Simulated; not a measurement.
# Si2Tb, PBE: a self-consistent calculation at fixed positions

Program: an electronic-structure code (development build), plane waves with its own PAW datasets. The cell is strained, with displaced atoms. It was generated, and needn't be a real material.

## Input

Lengths are in Å, energies in eV and positions fractional. Keys for the starting density, mixing and convergence are left out.

```yaml
crystal:
  lattice:
    - [3.850033, 0.075572, 0.058373]
    - [-1.85957, 3.291685, 0.027033]
    - [0.062909, 0.069961, 4.055223]
  atoms:
    - { symbol: Si, position: [0.325872, 0.658414, 0.488823] }
    - { symbol: Si, position: [0.666552, 0.322061, 0.504695] }
    - { symbol: Tb, position: [0.034704, 4.4e-05, 0.00475] }
kpoints:
  mp_grid: { grid: [5, 5, 5], shift: [0.0, 0.5, 0.0] }
magnetization:
  spin_polarized: false
scf:
  occupations: { method: fermi_dirac }
  lower_state_search: "off"
hamiltonian:
  pseudopotentials: { kind: paw }
  xc: pbe
basis:
  ecutwfc: 420
```

## Result

- Free energy: -11211.9808 eV per cell, -3737.3269 eV per atom (its zero depends on the PAW datasets)
- Energy extrapolated to zero smearing: -11211.6195 eV per cell
- Valence electrons: 27
- k-points at the start of the run: 63
- Spin: not polarised

Electrons near each atom are the smooth valence density's integral over a sphere (radii in Å: Si 1.40, Tb 1.40). The spheres may overlap, only waves up to 11 Å⁻¹ are summed, and the values aren't ionic charges.

| Atom | Electrons |
|---|---|
| Si 1 | 3.94 |
| Si 2 | 3.93 |
| Tb 3 | 17.04 |

Long-wave Fourier components of the smooth valence density, as its integral over the cell times exp(-iG·r), in electrons:

| h k l | d, Å | Re | Im |
|---|---|---|---|
| 0 0 1 | 4.052 | 10.1 | -0.51 |
| 1 0 0 | 3.387 | 11.0 | -2.81 |
| 0 1 0 | 3.326 | 11.1 | -0.09 |
| 1 -1 0 | 3.276 | 10.6 | -2.64 |
| 1 0 1 | 2.656 | 10.8 | -2.55 |
| 0 1 1 | 2.614 | 11.1 | -0.25 |
| 1 -1 1 | 2.559 | 10.5 | -2.49 |
| 1 0 -1 | 2.545 | 10.5 | -1.87 |
| 1 -1 -1 | 2.536 | 10.4 | -1.90 |
| 0 1 -1 | 2.530 | 10.5 | 0.32 |
| 0 0 2 | 2.026 | 7.90 | -0.46 |
| 1 1 0 | 1.954 | 7.23 | -1.62 |
| 2 -1 0 | 1.923 | 6.50 | -3.07 |
| 1 -2 0 | 1.890 | 6.77 | -1.52 |

This state isn't known to be the ground state.
